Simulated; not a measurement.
# Ni2Se2, PBE: a self-consistent calculation at fixed positions

Program: an electronic-structure code (development build), plane waves with its own PAW datasets. The cell is a known structure type with other elements put in, at an estimated volume, with no exact symmetry. It was generated, and needn't be a real material.

## Input

Lengths are in Å, energies in eV and positions fractional. Keys for the starting density, mixing and convergence are left out.

```yaml
crystal:
  lattice:
    - [-0.005292, 5.337058, 5.346508]
    - [2.665786, -0.005241, 2.675848]
    - [2.669834, 2.675171, -0.009289]
  atoms:
    - { symbol: Ni, position: [0.480189, 0.043253, 0.01363], spin: 1.23, spin_axis: [0.24468, -0.88485, 0.39644] }
    - { symbol: Se, position: [0.2429035, 0.55545, 0.530565] }
    - { symbol: Ni, position: [0.980189, 0.043253, 0.01363], spin: 1.23, spin_axis: [-0.52287, -0.78268, 0.33767] }
    - { symbol: Se, position: [0.7429035, 0.55545, 0.530565] }
kpoints:
  mp_grid: { grid: [3, 6, 6], shift: [0.0, 0.5, 0.5] }
magnetization:
  noncollinear: true
  spin_orbit: false
scf:
  occupations: { method: fermi_dirac }
hamiltonian:
  pseudopotentials: { kind: paw }
  xc: pbe
basis:
  ecutwfc: 420
```

## Result

The moments were held by a constraint that the input above leaves out: spin_locking {"lock_directions": true}.

- Free energy: -22617.3956 eV per cell, -5654.3489 eV per atom (its zero depends on the PAW datasets)
- Energy extrapolated to zero smearing: -22617.3231 eV per cell
- Valence electrons: 68
- k-points at the start of the run: 54
- Spin: spinor wavefunctions
- Total spin moment of the cell: about (0.0, -0.1, 0.1) μB

Electrons near each atom are the smooth valence density's integral over a sphere (radii in Å: Ni 1.38, Se 1.40). The spheres may overlap, only waves up to 11 Å⁻¹ are summed, and the values aren't ionic charges. The spin moments are the program's own, under a smooth weight round each atom that overlaps its neighbours', so an atom can show some of a neighbour's spin and they needn't add up to the total.

| Atom | Electrons | Spin moment (x, y, z), μB |
|---|---|---|
| Ni 1 | 17.26 | 0.02, -0.06, 0.03 |
| Se 2 | 14.92 | 0.00, 0.00, 0.00 |
| Ni 3 | 17.26 | -0.04, -0.06, 0.02 |
| Se 4 | 14.92 | 0.00, 0.00, 0.00 |

Long-wave Fourier components of the smooth valence density, as its integral over the cell times exp(-iG·r), in electrons:

| h k l | d, Å | Re | Im |
|---|---|---|---|
| 0 0 1 | 3.096 | 5.74 | 1.88 |
| 0 1 0 | 3.089 | 5.76 | 0.16 |
| 2 0 0 | 3.085 | 4.67 | 4.84 |
| 2 1 1 | 3.081 | 7.49 | 6.70 |
| 2 1 0 | 2.679 | 44.9 | -5.67 |
| 2 0 1 | 2.675 | 45.1 | 2.15 |
| 0 1 1 | 2.669 | 41.0 | -19.1 |
| 0 1 -1 | 1.897 | 34.3 | -6.02 |
| 2 0 -1 | 1.893 | 33.1 | 10.7 |
| 2 1 2 | 1.890 | 31.4 | -12.6 |
| 2 -1 0 | 1.889 | 30.7 | 16.2 |
| 4 1 1 | 1.889 | 33.5 | -2.35 |
| 2 2 1 | 1.889 | 28.8 | -17.9 |
| 2 1 -1 | 1.618 | 4.88 | 1.82 |
